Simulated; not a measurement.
# Bi2Mo2O8, a composed functional: a self-consistent calculation at fixed positions

Program: an electronic-structure code (development build), plane waves with its own PAW datasets. The cell is a known structure type with other elements put in, at an estimated volume. It was generated, and needn't be a real material.

## Input

Lengths are in Å, energies in eV and positions fractional. Keys for the starting density, mixing and convergence are left out.

```yaml
crystal:
  lattice:
    - [3.90612665, 0.0, 0.0]
    - [1.95306332, -7.49584712, 0.0]
    - [0.0, 0.0, -5.60837331]
  atoms:
    - { symbol: Bi, position: [0.3183, 0.3634, 0.75] }
    - { symbol: Bi, position: [0.6817, 0.6366, 0.25] }
    - { symbol: Mo, position: [0.0819, 0.8362, 0.75] }
    - { symbol: Mo, position: [0.9181, 0.1638, 0.25] }
    - { symbol: O, position: [0.0, 0.0, 0.0] }
    - { symbol: O, position: [0.0, 0.0, 0.5] }
    - { symbol: O, position: [0.6105, 0.779, 0.75] }
    - { symbol: O, position: [0.3895, 0.221, 0.25] }
    - { symbol: O, position: [0.1763, 0.6474, 0.513] }
    - { symbol: O, position: [0.8237, 0.3526, 0.013] }
    - { symbol: O, position: [0.8237, 0.3526, 0.487] }
    - { symbol: O, position: [0.1763, 0.6474, 0.987] }
kpoints:
  mp_grid: { grid: [5, 3, 3], shift: [0.0, 0.0, 0.5] }
magnetization:
  spin_polarized: false
scf:
  occupations: { method: methfessel_paxton, width: 0.0951 }
  lower_state_search: "off"
hamiltonian:
  pseudopotentials: { kind: paw }
  xc: { exchange: r2scan, correlation: pbe }
basis:
  ecutwfc: 500
```

## Result

- Free energy: -39300.7014 eV per cell, -3275.0585 eV per atom (its zero depends on the PAW datasets)
- Energy extrapolated to zero smearing: -39300.7010 eV per cell
- Valence electrons: 106
- k-points at the start of the run: 16
- Spin: not polarised

Electrons near each atom are the smooth valence density's integral over a sphere (radii in Å: Bi 1.40, Mo 1.40, O 0.95). The spheres may overlap, only waves up to 11 Å⁻¹ are summed, and the values aren't ionic charges.

| Atom | Electrons |
|---|---|
| Bi 1 | 12.41 |
| Bi 2 | 12.41 |
| Mo 3 | 13.63 |
| Mo 4 | 13.63 |
| O 5 | 5.85 |
| O 6 | 5.85 |
| O 7 | 5.74 |
| O 8 | 5.74 |
| O 9 | 5.75 |
| O 10 | 5.75 |
| O 11 | 5.75 |
| O 12 | 5.75 |

Long-wave Fourier components of the smooth valence density, as its integral over the cell times exp(-iG·r), in electrons:

| h k l | d, Å | Re | Im |
|---|---|---|---|
| 0 1 0 | 7.496 | -4.69 | 0.00 |
| 0 1 1 | 4.491 | -13.2 | 0.00 |
| 0 1 -1 | 4.491 | 13.2 | 0.00 |
| 1 0 0 | 3.780 | 19.3 | 0.00 |
| 1 1 0 | 3.780 | 19.3 | 0.00 |
| 0 2 0 | 3.748 | -16.3 | 0.00 |
| 1 0 1 | 3.135 | 17.9 | 0.00 |
| 1 0 -1 | 3.135 | -17.9 | 0.00 |
| 1 1 1 | 3.135 | -17.9 | 0.00 |
| 1 1 -1 | 3.135 | 17.9 | 0.00 |
| 0 2 1 | 3.116 | -31.6 | 0.00 |
| 0 2 -1 | 3.116 | 31.6 | 0.00 |
| 1 2 0 | 3.078 | 11.3 | 0.00 |
| 1 -1 0 | 3.078 | 11.3 | 0.00 |

This state isn't known to be the ground state.
